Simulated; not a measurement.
# F6CaPb, r2SCAN: a self-consistent calculation at fixed positions

Program: an electronic-structure code (development build), plane waves with its own PAW datasets. The cell is strained, with displaced atoms. It was generated, and needn't be a real material.

## Input

Lengths are in Å, energies in eV and positions fractional. Keys for the starting density, mixing and convergence are left out.

```yaml
crystal:
  lattice:
    - [-0.126796, 4.260708, 4.32143]
    - [4.281882, -0.080288, 4.274923]
    - [4.253621, 4.185939, -0.052027]
  atoms:
    - { symbol: F, position: [0.708989, 0.299011, 0.218756] }
    - { symbol: F, position: [0.274516, 0.741884, 0.275941] }
    - { symbol: F, position: [0.239231, 0.767757, 0.775065] }
    - { symbol: F, position: [0.737455, 0.254434, 0.732597] }
    - { symbol: F, position: [0.18014, 0.247779, 0.788019] }
    - { symbol: F, position: [0.767833, 0.731656, 0.228815] }
    - { symbol: Ca, position: [0.47905, 0.538884, 0.52967] }
    - { symbol: Pb, position: [0.024619, 0.964358, 0.022702] }
kpoints:
  mp_grid: { grid: [4, 4, 4], shift: [0.5, 0.0, 0.5] }
magnetization:
  spin_polarized: false
scf:
  occupations: { method: fermi_dirac }
  lower_state_search: "off"
hamiltonian:
  pseudopotentials: { kind: paw }
  xc: r2scan
basis:
  ecutwfc: 500
```

## Result

- Free energy: -18604.5473 eV per cell, -2325.5684 eV per atom (its zero depends on the PAW datasets)
- Energy extrapolated to zero smearing: -18604.5473 eV per cell
- Valence electrons: 66
- k-points at the start of the run: 32
- Spin: not polarised

Electrons near each atom are the smooth valence density's integral over a sphere (radii in Å: F 0.96, Ca 1.40, Pb 1.40). The spheres may overlap, only waves up to 11 Å⁻¹ are summed, and the values aren't ionic charges.

| Atom | Electrons |
|---|---|
| F 1 | 6.64 |
| F 2 | 6.76 |
| F 3 | 6.82 |
| F 4 | 6.72 |
| F 5 | 6.75 |
| F 6 | 6.71 |
| Ca 7 | 8.98 |
| Pb 8 | 12.12 |

Long-wave Fourier components of the smooth valence density, as its integral over the cell times exp(-iG·r), in electrons:

| h k l | d, Å | Re | Im |
|---|---|---|---|
| 1 0 0 | 5.067 | 3.49 | -1.95 |
| 0 1 0 | 4.996 | 0.29 | 4.14 |
| 0 0 1 | 4.950 | 5.73 | -0.12 |
| 1 1 1 | 4.872 | 3.02 | 1.64 |
| 0 1 1 | 4.328 | 28.5 | 0.16 |
| 1 1 0 | 4.323 | 30.0 | -3.86 |
| 1 0 1 | 4.261 | 28.3 | 1.23 |
| 1 0 -1 | 3.094 | 3.47 | -2.10 |
| 1 -1 0 | 3.093 | 1.53 | -3.12 |
| 0 1 -1 | 3.038 | 1.17 | -1.76 |
| 2 1 1 | 3.032 | 3.03 | -3.78 |
| 1 2 1 | 3.025 | 1.64 | -2.36 |
| 1 1 2 | 2.983 | 2.23 | -2.03 |
| 1 -1 -1 | 2.649 | 6.92 | -3.42 |

This state isn't known to be the ground state.
